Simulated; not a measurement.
# Hg4Ba4S8, a composed functional: a self-consistent calculation at fixed positions

Program: an electronic-structure code (development build), plane waves with its own PAW datasets. The cell is a slab in vacuum. It was generated, and needn't be a real material.

## Input

Lengths are in Å, energies in eV and positions fractional. Keys for the starting density, mixing and convergence are left out.

```yaml
crystal:
  lattice:
    - [7.190996, 0.0, 0.0]
    - [0.03411, -14.058741, 0.0]
    - [0.0, 0.0, 19.26303759]
  atoms:
    - { symbol: Hg, position: [0.572485, 0.363753, 0.44555194] }
    - { symbol: Hg, position: [0.061783, 0.644386, 0.44289355] }
    - { symbol: Hg, position: [0.227596, 0.152018, 0.44205411] }
    - { symbol: Hg, position: [0.72174, 0.855322, 0.44848251] }
    - { symbol: Ba, position: [0.081074, 0.403785, 0.54958316] }
    - { symbol: Ba, position: [0.568956, 0.607697, 0.55326949] }
    - { symbol: Ba, position: [0.76291, 0.121899, 0.55874041] }
    - { symbol: Ba, position: [0.255221, 0.905302, 0.54990379] }
    - { symbol: S, position: [0.309988, 0.519267, 0.44125959] }
    - { symbol: S, position: [0.79652, 0.485381, 0.44545593] }
    - { symbol: S, position: [0.972757, 0.238593, 0.44909558] }
    - { symbol: S, position: [0.462416, 0.766578, 0.44805442] }
    - { symbol: S, position: [0.481757, 0.285352, 0.55692764] }
    - { symbol: S, position: [0.97141, 0.731187, 0.55756184] }
    - { symbol: S, position: [0.473238, 0.03528, 0.44476094] }
    - { symbol: S, position: [0.952659, 0.971076, 0.44960647] }
kpoints:
  mp_grid: { grid: [3, 2, 1], shift: [0.5, 0.0, 0.0] }
magnetization:
  spin_polarized: false
scf:
  occupations: { method: fermi_dirac, width: 0.0174 }
  lower_state_search: "off"
hamiltonian:
  pseudopotentials: { kind: paw }
  xc: { exchange: { rpw86: 0.12, b88: 0.88 }, correlation: lyp }
efield:
  axis: 3
  dipole_correction: true
basis:
  ecutwfc: 420
```

## Result

- Free energy: -86545.6688 eV per cell, -5409.1043 eV per atom (its zero depends on the PAW datasets)
- Energy extrapolated to zero smearing: -86545.6688 eV per cell
- Valence electrons: 168
- k-points at the start of the run: 4
- Spin: not polarised

Electrons near each atom are the smooth valence density's integral over a sphere (radii in Å: Hg 1.40, Ba 1.40, S 1.32). The spheres may overlap, only waves up to 11 Å⁻¹ are summed, and the values aren't ionic charges.

| Atom | Electrons |
|---|---|
| Hg 1 | 18.56 |
| Hg 2 | 18.46 |
| Hg 3 | 18.73 |
| Hg 4 | 18.75 |
| Ba 5 | 7.34 |
| Ba 6 | 7.33 |
| Ba 7 | 7.34 |
| Ba 8 | 7.34 |
| S 9 | 5.21 |
| S 10 | 5.29 |
| S 11 | 5.43 |
| S 12 | 5.37 |
| S 13 | 5.23 |
| S 14 | 5.17 |
| S 15 | 5.24 |
| S 16 | 5.31 |

Long-wave Fourier components of the smooth valence density, as its integral over the cell times exp(-iG·r), in electrons:

| h k l | d, Å | Re | Im |
|---|---|---|---|
| 0 0 1 | 19.263 | -155 | -22.3 |
| 0 1 0 | 14.059 | -3.15 | -0.52 |
| 0 1 1 | 11.356 | 2.81 | 0.25 |
| 0 1 -1 | 11.356 | 2.80 | 0.38 |
| 0 0 2 | 9.632 | 121 | 41.0 |
| 0 1 2 | 7.946 | -1.90 | 0.42 |
| 0 1 -2 | 7.946 | -1.84 | 0.04 |
| 1 0 0 | 7.191 | -0.62 | 1.28 |
| 0 2 0 | 7.029 | -10.3 | 0.71 |
| 1 0 1 | 6.737 | -0.28 | -1.35 |
| 1 0 -1 | 6.737 | 1.47 | -1.36 |
| 0 2 1 | 6.603 | 9.09 | -0.32 |
| 0 2 -1 | 6.603 | 9.96 | -2.06 |
| 0 0 3 | 6.421 | -73.9 | -52.9 |

This state isn't known to be the ground state.
